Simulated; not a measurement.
# Pb2Ni2F12, a composed functional: a self-consistent calculation at fixed positions

Program: an electronic-structure code (development build), plane waves with its own PAW datasets. The cell is a slab in vacuum. It was generated, and needn't be a real material.

## Input

Lengths are in Å, energies in eV and positions fractional. Keys for the starting density, mixing and convergence are left out.

```yaml
crystal:
  lattice:
    - [5.548943, 0.0, 0.0]
    - [-0.736311, -7.463722, 0.0]
    - [0.0, 0.0, 21.38761016]
  atoms:
    - { symbol: Pb, position: [0.249328, 0.737689, 0.43907899] }
    - { symbol: Pb, position: [0.733702, 0.255702, 0.55773346] }
    - { symbol: Ni, position: [0.227816, 0.257173, 0.43925038] }
    - { symbol: Ni, position: [0.736958, 0.742564, 0.56192208] }
    - { symbol: F, position: [0.921528, 0.681367, 0.48879883] }
    - { symbol: F, position: [0.424254, 0.182602, 0.60257364] }
    - { symbol: F, position: [0.568717, 0.311688, 0.47951067] }
    - { symbol: F, position: [0.055479, 0.828603, 0.60153229] }
    - { symbol: F, position: [0.24862, 0.023582, 0.47431895] }
    - { symbol: F, position: [0.748722, 0.507983, 0.5934364] }
    - { symbol: F, position: [0.586457, 0.818964, 0.39742636] }
    - { symbol: F, position: [0.088146, 0.316166, 0.5145171] }
    - { symbol: F, position: [0.939457, 0.186058, 0.39991194] }
    - { symbol: F, position: [0.435995, 0.677665, 0.52064433] }
    - { symbol: F, position: [0.232297, 0.492645, 0.40812597] }
    - { symbol: F, position: [0.746025, 0.98595, 0.52745579] }
kpoints:
  mp_grid: { grid: [3, 3, 1], shift: [0.0, 0.0, 0.0] }
magnetization:
  spin_polarized: false
scf:
  occupations: { method: gaussian, width: 0.022 }
  lower_state_search: "off"
hamiltonian:
  pseudopotentials: { kind: paw }
  xc: { exchange: rpbe, correlation: pbe }
efield:
  axis: 3
  dipole_correction: true
  amplitude: 0.235
basis:
  ecutwfc: 420
```

## Result

- Free energy: -45249.2632 eV per cell, -2828.0790 eV per atom (its zero depends on the PAW datasets)
- Energy extrapolated to zero smearing: -45249.2632 eV per cell
- Valence electrons: 148
- k-points at the start of the run: 5
- Spin: not polarised

Electrons near each atom are the smooth valence density's integral over a sphere (radii in Å: Pb 1.40, Ni 1.38, F 0.96). The spheres may overlap, only waves up to 11 Å⁻¹ are summed, and the values aren't ionic charges.

| Atom | Electrons |
|---|---|
| Pb 1 | 12.16 |
| Pb 2 | 12.27 |
| Ni 3 | 18.03 |
| Ni 4 | 17.73 |
| F 5 | 6.68 |
| F 6 | 6.65 |
| F 7 | 6.75 |
| F 8 | 6.56 |
| F 9 | 6.66 |
| F 10 | 6.72 |
| F 11 | 6.61 |
| F 12 | 6.69 |
| F 13 | 6.61 |
| F 14 | 6.72 |
| F 15 | 6.78 |
| F 16 | 6.68 |

Long-wave Fourier components of the smooth valence density, as its integral over the cell times exp(-iG·r), in electrons:

| h k l | d, Å | Re | Im |
|---|---|---|---|
| 0 0 1 | 21.388 | -134 | 0.15 |
| 0 0 2 | 10.694 | 97.4 | -0.26 |
| 0 1 0 | 7.464 | -2.43 | -0.89 |
| 0 0 3 | 7.129 | -49.8 | 0.29 |
| 0 1 1 | 7.047 | -2.59 | 1.39 |
| 0 1 -1 | 7.047 | 7.37 | 0.59 |
| 0 1 2 | 6.120 | 7.34 | -1.90 |
| 0 1 -2 | 6.120 | -11.6 | -0.56 |
| 1 0 0 | 5.522 | 0.64 | 0.48 |
| 0 0 4 | 5.347 | 5.85 | -0.31 |
| 1 0 1 | 5.347 | -21.5 | -2.45 |
| 1 0 -1 | 5.347 | 20.4 | 1.74 |
| 0 1 3 | 5.155 | -11.5 | 2.19 |
| 0 1 -3 | 5.155 | 14.2 | 0.72 |

This state isn't known to be the ground state.
